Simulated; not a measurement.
# B4Er2C3, a composed functional: a self-consistent calculation at fixed positions

Program: an electronic-structure code (development build), plane waves with its own PAW datasets. The cell is a crystal's, with a point defect. It was generated, and needn't be a real material.

## Input

Lengths are in Å, energies in eV and positions fractional. Keys for the starting density, mixing and convergence are left out.

```yaml
crystal:
  lattice:
    - [5.476528, 0.001036, -5.7e-05]
    - [0.001036, 5.475831, -0.00022]
    - [-3.7e-05, -0.000144, 3.600667]
  atoms:
    - { symbol: B, position: [0.361759, 0.861404, 0.488927] }
    - { symbol: B, position: [0.126247, 0.370095, 0.500427] }
    - { symbol: B, position: [0.670236, 0.151523, 0.483266] }
    - { symbol: B, position: [0.869033, 0.642647, 0.509862] }
    - { symbol: Er, position: [0.010883, 0.990514, 0.987468] }
    - { symbol: Er, position: [0.479618, 0.510543, 0.011419] }
    - { symbol: C, position: [0.166532, 0.680775, 0.546085] }
    - { symbol: C, position: [0.844051, 0.331069, 0.495561] }
    - { symbol: C, position: [0.646826, 0.841583, 0.522413] }
kpoints:
  mp_grid: { grid: [4, 4, 5], shift: [0.0, 0.0, 0.0] }
magnetization:
  spin_polarized: false
scf:
  occupations: { method: fermi_dirac }
  lower_state_search: "off"
hamiltonian:
  pseudopotentials: { kind: paw }
  xc: { exchange: b88, correlation: lda }
basis:
  ecutwfc: 420
```

## Result

- Free energy: -25807.4934 eV per cell, -2867.4993 eV per atom (its zero depends on the PAW datasets)
- Energy extrapolated to zero smearing: -25806.9992 eV per cell
- Valence electrons: 68
- k-points at the start of the run: 42
- Spin: not polarised

Electrons near each atom are the smooth valence density's integral over a sphere (radii in Å: B 1.15, Er 1.40, C 1.06). The spheres may overlap, only waves up to 11 Å⁻¹ are summed, and the values aren't ionic charges.

| Atom | Electrons |
|---|---|
| B 1 | 3.50 |
| B 2 | 3.14 |
| B 3 | 3.51 |
| B 4 | 3.39 |
| Er 5 | 20.13 |
| Er 6 | 20.10 |
| C 7 | 4.28 |
| C 8 | 4.42 |
| C 9 | 4.13 |

Long-wave Fourier components of the smooth valence density, as its integral over the cell times exp(-iG·r), in electrons:

| h k l | d, Å | Re | Im |
|---|---|---|---|
| 1 0 0 | 5.476 | 2.27 | -0.84 |
| 0 1 0 | 5.476 | -1.42 | 5.36 |
| 1 1 0 | 3.873 | 31.0 | 0.38 |
| 1 -1 0 | 3.872 | 24.8 | 4.20 |
| 0 0 1 | 3.601 | 17.0 | 1.03 |
| 1 0 -1 | 3.009 | -1.62 | -7.46 |
| 0 1 -1 | 3.009 | 2.04 | -2.04 |
| 1 0 1 | 3.009 | -0.98 | -2.41 |
| 0 1 1 | 3.008 | -0.20 | 1.80 |
| 2 0 0 | 2.738 | 23.1 | -0.19 |
| 0 2 0 | 2.738 | 22.5 | 2.14 |
| 1 1 -1 | 2.637 | 28.4 | 1.14 |
| 1 1 1 | 2.637 | 27.5 | 1.14 |
| 1 -1 1 | 2.637 | 31.8 | -1.31 |

This state isn't known to be the ground state.
